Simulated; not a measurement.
# Ho2, BLYP: a self-consistent calculation at fixed positions

Program: an electronic-structure code (development build), plane waves with its own PAW datasets. The cell is a known structure type with other elements put in, then strained and with its atoms displaced. It was generated, and needn't be a real material.

## Input

Lengths are in Å, energies in eV and positions fractional. Keys for the starting density, mixing and convergence are left out.

```yaml
crystal:
  lattice:
    - [-3.164322, 0.003149, -0.023279]
    - [1.619606, 0.004213, 5.214705]
    - [1.579286, 2.926413, 0.014924]
  atoms:
    - { symbol: Ho, position: [0.965699, 0.014299, 0.968607] }
    - { symbol: Ho, position: [0.252169, 0.496623, 0.496698] }
kpoints:
  mp_grid: { grid: [7, 4, 6], shift: [0.5, 0.5, 0.0] }
magnetization:
  spin_polarized: false
scf:
  occupations: { method: gaussian, width: 0.0158 }
  lower_state_search: "off"
hamiltonian:
  pseudopotentials: { kind: paw }
  xc: blyp
basis:
  ecutwfc: 420
```

## Result

- Free energy: -22677.4183 eV per cell, -11338.7092 eV per atom (its zero depends on the PAW datasets)
- Energy extrapolated to zero smearing: -22677.4158 eV per cell
- Valence electrons: 42
- k-points at the start of the run: 84
- Spin: not polarised

Electrons near each atom are the smooth valence density's integral over a sphere (radii in Å: Ho 1.40). The spheres may overlap, only waves up to 11 Å⁻¹ are summed, and the values aren't ionic charges.

| Atom | Electrons |
|---|---|
| Ho 1 | 19.25 |
| Ho 2 | 19.25 |

Long-wave Fourier components of the smooth valence density, as its integral over the cell times exp(-iG·r), in electrons:

| h k l | d, Å | Re | Im |
|---|---|---|---|
| 0 1 0 | 5.203 | -0.07 | -1.98 |
| 0 0 1 | 2.928 | -0.26 | 2.34 |
| 1 -1 0 | 2.699 | 12.4 | 16.3 |
| 1 -1 -1 | 2.696 | 11.8 | -11.2 |
| 1 0 0 | 2.683 | 12.0 | -9.83 |
| 1 0 -1 | 2.678 | 12.9 | 12.7 |
| 0 2 0 | 2.601 | 24.2 | -1.66 |
| 0 1 1 | 2.554 | 24.0 | 1.79 |
| 0 1 -1 | 2.549 | 23.5 | -3.39 |
| 1 -2 -1 | 2.185 | 11.0 | 12.4 |
| 1 -2 0 | 2.185 | 9.03 | -6.39 |
| 1 1 0 | 2.160 | 10.1 | 11.6 |
| 1 1 -1 | 2.155 | 10.1 | -11.0 |
| 0 2 1 | 1.947 | 0.02 | -0.41 |

A later search on this cell and these settings reached a state 13 meV per atom lower, so the state above isn't the ground state.
